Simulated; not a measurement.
# Ir2DySi2, r2SCAN: a self-consistent calculation at fixed positions

Program: an electronic-structure code (development build), plane waves with its own PAW datasets. The cell is a known structure type with other elements put in, then strained and with its atoms displaced. It was generated, and needn't be a real material.

## Input

Lengths are in Å, energies in eV and positions fractional. Keys for the starting density, mixing and convergence are left out.

```yaml
crystal:
  lattice:
    - [0.010858, 4.177513, -0.000367]
    - [4.180697, 0.010858, -0.001277]
    - [2.097248, 2.094608, -4.801228]
  atoms:
    - { symbol: Ir, position: [0.750688, 0.250205, 0.497992] }
    - { symbol: Ir, position: [0.232195, 0.749474, 0.507918] }
    - { symbol: Dy, position: [0.987386, 0.024144, 0.00113] }
    - { symbol: Si, position: [0.359458, 0.369221, 0.262141] }
    - { symbol: Si, position: [0.628774, 0.626145, 0.746793] }
kpoints:
  mp_grid: { grid: [5, 5, 4], shift: [0.5, 0.5, 0.5] }
magnetization:
  spin_polarized: false
scf:
  occupations: { method: fermi_dirac }
  lower_state_search: standard
hamiltonian:
  pseudopotentials: { kind: paw }
  xc: r2scan
basis:
  ecutwfc: 500
```

## Result

- Free energy: -35794.5455 eV per cell, -7158.9091 eV per atom (its zero depends on the PAW datasets)
- Energy extrapolated to zero smearing: -35794.3946 eV per cell
- Valence electrons: 62
- k-points at the start of the run: 50
- Spin: not polarised

Electrons near each atom are the smooth valence density's integral over a sphere (radii in Å: Ir 1.40, Dy 1.40, Si 1.40). The spheres may overlap, only waves up to 11 Å⁻¹ are summed, and the values aren't ionic charges.

| Atom | Electrons |
|---|---|
| Ir 1 | 16.29 |
| Ir 2 | 16.29 |
| Dy 3 | 17.85 |
| Si 4 | 4.05 |
| Si 5 | 4.03 |

Long-wave Fourier components of the smooth valence density, as its integral over the cell times exp(-iG·r), in electrons:

| h k l | d, Å | Re | Im |
|---|---|---|---|
| 0 0 1 | 4.800 | -11.3 | 0.40 |
| 0 1 1 | 3.834 | 11.2 | -2.29 |
| 0 1 0 | 3.832 | 11.9 | -2.27 |
| 1 0 1 | 3.831 | 11.3 | 1.02 |
| 1 0 0 | 3.830 | 13.6 | 1.15 |
| 1 1 1 | 2.963 | -5.25 | -1.67 |
| 1 -1 0 | 2.947 | -5.48 | 1.86 |
| 0 1 2 | 2.542 | 12.8 | -1.90 |
| 1 0 2 | 2.541 | 11.8 | 0.70 |
| 0 1 -1 | 2.540 | 12.4 | -1.55 |
| 1 0 -1 | 2.540 | 10.4 | 0.90 |
| 1 1 2 | 2.522 | 27.2 | -0.66 |
| 1 1 0 | 2.521 | 27.1 | 0.10 |
| 1 -1 -1 | 2.512 | 26.7 | 3.73 |

This state isn't known to be the ground state.
